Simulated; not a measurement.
# Fe2Cl6, r2SCAN: a self-consistent calculation at fixed positions

Program: an electronic-structure code (development build), plane waves with its own PAW datasets. The cell is a known structure type with other elements put in, at an estimated volume. It was generated, and needn't be a real material.

## Input

Lengths are in Å, energies in eV and positions fractional. Keys for the starting density, mixing and convergence are left out.

```yaml
crystal:
  lattice:
    - [3.462696, 5.997564, 0.0]
    - [-3.462696, 5.997564, 0.0]
    - [0.0, 0.0, 3.930239]
  atoms:
    - { symbol: Fe, position: [0.3333, 0.3334, 0.25] }
    - { symbol: Fe, position: [0.6666, 0.6667, 0.75] }
    - { symbol: Cl, position: [0.3882, 0.9136, 0.25] }
    - { symbol: Cl, position: [0.0864, 0.3018, 0.75] }
    - { symbol: Cl, position: [0.6982, 0.3882, 0.25] }
    - { symbol: Cl, position: [0.6118, 0.0864, 0.75] }
    - { symbol: Cl, position: [0.9136, 0.6982, 0.25] }
    - { symbol: Cl, position: [0.3018, 0.6118, 0.75] }
kpoints:
  mp_grid: { grid: [3, 3, 5], shift: [0.0, 0.0, 0.5] }
magnetization:
  spin_polarized: false
scf:
  occupations: { method: fermi_dirac, width: 0.0159 }
  lower_state_search: "off"
hamiltonian:
  pseudopotentials: { kind: paw }
  xc: r2scan
basis:
  ecutwfc: 500
```

## Result

- Free energy: -15470.3443 eV per cell, -1933.7930 eV per atom (its zero depends on the PAW datasets)
- Energy extrapolated to zero smearing: -15470.3341 eV per cell
- Valence electrons: 74
- k-points at the start of the run: 15
- Spin: not polarised

Electrons near each atom are the smooth valence density's integral over a sphere (radii in Å: Fe 1.40, Cl 1.28). The spheres may overlap, only waves up to 11 Å⁻¹ are summed, and the values aren't ionic charges.

| Atom | Electrons |
|---|---|
| Fe 1 | 14.84 |
| Fe 2 | 14.84 |
| Cl 3 | 6.11 |
| Cl 4 | 6.11 |
| Cl 5 | 6.11 |
| Cl 6 | 6.11 |
| Cl 7 | 6.11 |
| Cl 8 | 6.11 |

Long-wave Fourier components of the smooth valence density, as its integral over the cell times exp(-iG·r), in electrons:

| h k l | d, Å | Re | Im |
|---|---|---|---|
| 0 1 0 | 5.998 | -16.9 | 0.00 |
| 1 0 0 | 5.998 | -16.9 | 0.00 |
| 1 1 0 | 5.998 | -16.9 | 0.00 |
| 1 -1 0 | 3.463 | 14.8 | 0.02 |
| 1 2 0 | 3.463 | 14.8 | -0.01 |
| 2 1 0 | 3.463 | 14.8 | 0.01 |
| 0 1 1 | 3.287 | -14.1 | 0.01 |
| 0 1 -1 | 3.287 | 14.1 | -0.01 |
| 1 0 1 | 3.287 | -14.1 | -0.01 |
| 1 0 -1 | 3.287 | 14.1 | 0.01 |
| 1 1 1 | 3.287 | 14.1 | 0.00 |
| 1 1 -1 | 3.287 | -14.1 | 0.00 |
| 0 2 0 | 2.999 | -12.2 | 0.01 |
| 2 0 0 | 2.999 | -12.2 | -0.01 |

This state isn't known to be the ground state.
